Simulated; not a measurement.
# Sr2Pd4, a composed functional: a self-consistent calculation at fixed positions

Program: an electronic-structure code (development build), plane waves with its own PAW datasets. The cell is strained, with displaced atoms. It was generated, and needn't be a real material.

## Input

Lengths are in Å, energies in eV and positions fractional. Keys for the starting density, mixing and convergence are left out.

```yaml
crystal:
  lattice:
    - [-0.002071, 3.860713, 3.863169]
    - [3.866499, 0.002258, 3.85884]
    - [3.868166, 3.858051, 0.000591]
  atoms:
    - { symbol: Sr, position: [0.020855, 0.008339, 0.986431] }
    - { symbol: Sr, position: [0.213997, 0.252536, 0.248507] }
    - { symbol: Pd, position: [0.616937, 0.616567, 0.657428] }
    - { symbol: Pd, position: [0.134093, 0.651519, 0.637227] }
    - { symbol: Pd, position: [0.569863, 0.602524, 0.135686] }
    - { symbol: Pd, position: [0.620319, 0.13035, 0.62081] }
kpoints:
  mp_grid: { grid: [2, 2, 2], shift: [0, 0, 0] }
magnetization:
  spin_polarized: false
scf:
  occupations: { method: fermi_dirac }
hamiltonian:
  pseudopotentials: { kind: paw }
  xc: { preset: r2scan0, exx: 0.32 }
basis:
  ecutwfc: 500
```

## Result

The hybrid ran on the mesh above. Its free energy and density were then corrected to a 4×4×4 mesh, by adding the change that an r2SCAN run showed between the two meshes.

- Free energy: -35050.6031 eV per cell, -5841.7672 eV per atom (its zero depends on the PAW datasets)
- Valence electrons: 92
- k-points at the start of the run: 8
- Spin: not polarised

Electrons near each atom are the smooth valence density's integral over a sphere (radii in Å: Sr 1.40, Pd 1.40). The spheres may overlap, only waves up to 11 Å⁻¹ are summed, and the values aren't ionic charges.

| Atom | Electrons |
|---|---|
| Sr 1 | 8.14 |
| Sr 2 | 8.13 |
| Pd 3 | 17.52 |
| Pd 4 | 17.50 |
| Pd 5 | 17.54 |
| Pd 6 | 17.48 |

Long-wave Fourier components of the smooth valence density, as its integral over the cell times exp(-iG·r), in electrons:

| h k l | d, Å | Re | Im |
|---|---|---|---|
| 1 0 0 | 4.463 | -17.2 | 7.95 |
| 1 1 1 | 4.460 | -12.0 | -16.2 |
| 0 0 1 | 4.459 | -12.0 | 16.5 |
| 0 1 0 | 4.457 | -14.7 | 13.0 |
| 0 1 1 | 3.868 | -6.36 | 0.78 |
| 1 1 0 | 3.861 | 11.1 | -0.96 |
| 1 0 1 | 3.858 | -3.16 | -2.12 |
| 1 0 -1 | 2.734 | 8.46 | -1.85 |
| 1 -1 0 | 2.732 | 7.77 | 0.97 |
| 1 1 2 | 2.732 | 8.32 | -3.13 |
| 1 2 1 | 2.731 | 5.11 | 1.72 |
| 2 1 1 | 2.731 | 5.24 | 13.2 |
| 0 1 -1 | 2.727 | 7.92 | -0.48 |
| 1 -1 -1 | 2.333 | 13.3 | 17.3 |

This state isn't known to be the ground state.
